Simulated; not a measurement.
# Se4Ni6Pb4, PBE: a self-consistent calculation at fixed positions

Program: an electronic-structure code (development build), plane waves with its own PAW datasets. The cell is a known structure type with other elements put in, then strained and with its atoms displaced. It was generated, and needn't be a real material.

## Input

Lengths are in Å, energies in eV and positions fractional. Keys for the starting density, mixing and convergence are left out.

```yaml
crystal:
  lattice:
    - [5.721752, 4.136566, -0.01438]
    - [5.71656, -4.129449, 0.008297]
    - [-0.063652, -4.116704, -5.981638]
  atoms:
    - { symbol: Se, position: [0.496345, 0.737916, 0.186856] }
    - { symbol: Se, position: [0.058794, 0.676057, 0.805682] }
    - { symbol: Se, position: [0.490806, 0.290967, 0.799867] }
    - { symbol: Se, position: [0.941944, 0.311169, 0.179309] }
    - { symbol: Ni, position: [0.01277, 0.996265, 0.537085] }
    - { symbol: Ni, position: [0.500321, 0.48189, 0.501919] }
    - { symbol: Pb, position: [0.536292, 0.185811, 0.316075] }
    - { symbol: Pb, position: [0.507204, 0.777992, 0.728415] }
    - { symbol: Ni, position: [0.22116, 0.036267, 0.208348] }
    - { symbol: Ni, position: [0.755488, 0.977338, 0.804919] }
    - { symbol: Pb, position: [0.999885, 0.256038, 0.743286] }
    - { symbol: Pb, position: [0.993781, 0.752556, 0.240677] }
    - { symbol: Ni, position: [0.767756, 0.74736, 0.482059] }
    - { symbol: Ni, position: [0.214665, 0.303241, 0.479331] }
kpoints:
  mp_grid: { grid: [3, 3, 3], shift: [0.5, 0.5, 0.0] }
magnetization:
  spin_polarized: false
scf:
  occupations: { method: fermi_dirac }
  lower_state_search: "off"
hamiltonian:
  pseudopotentials: { kind: paw }
  xc: pbe
basis:
  ecutwfc: 420
```

## Result

- Free energy: -104542.5509 eV per cell, -7467.3251 eV per atom (its zero depends on the PAW datasets)
- Energy extrapolated to zero smearing: -104542.3946 eV per cell
- Valence electrons: 228
- k-points at the start of the run: 14
- Spin: not polarised

Electrons near each atom are the smooth valence density's integral over a sphere (radii in Å: Se 1.40, Ni 1.38, Pb 1.40). The spheres may overlap, only waves up to 11 Å⁻¹ are summed, and the values aren't ionic charges.

| Atom | Electrons |
|---|---|
| Se 1 | 15.04 |
| Se 2 | 15.09 |
| Se 3 | 15.15 |
| Se 4 | 15.14 |
| Ni 5 | 17.56 |
| Ni 6 | 17.74 |
| Pb 7 | 12.05 |
| Pb 8 | 11.97 |
| Ni 9 | 17.71 |
| Ni 10 | 17.64 |
| Pb 11 | 11.98 |
| Pb 12 | 12.03 |
| Ni 13 | 17.73 |
| Ni 14 | 17.65 |

Long-wave Fourier components of the smooth valence density, as its integral over the cell times exp(-iG·r), in electrons:

| h k l | d, Å | Re | Im |
|---|---|---|---|
| 0 0 1 | 5.993 | -41.0 | 1.40 |
| 0 1 0 | 5.870 | 16.8 | -1.25 |
| 1 0 -1 | 5.854 | 21.7 | 1.69 |
| 1 0 0 | 5.848 | 7.45 | 1.64 |
| 0 1 1 | 5.820 | 6.01 | 2.07 |
| 1 1 0 | 5.719 | -5.10 | 4.11 |
| 1 1 -1 | 4.157 | 39.5 | -12.9 |
| 1 -1 -1 | 4.133 | -35.9 | -0.28 |
| 1 1 1 | 4.117 | -37.2 | -0.41 |
| 0 1 -1 | 3.446 | 9.25 | 4.49 |
| 1 0 -2 | 3.434 | 11.3 | 11.3 |
| 1 0 1 | 3.430 | -15.9 | 0.99 |
| 0 1 2 | 3.416 | -17.6 | -6.46 |
| 1 -1 0 | 3.411 | 45.1 | 6.44 |

This state isn't known to be the ground state.
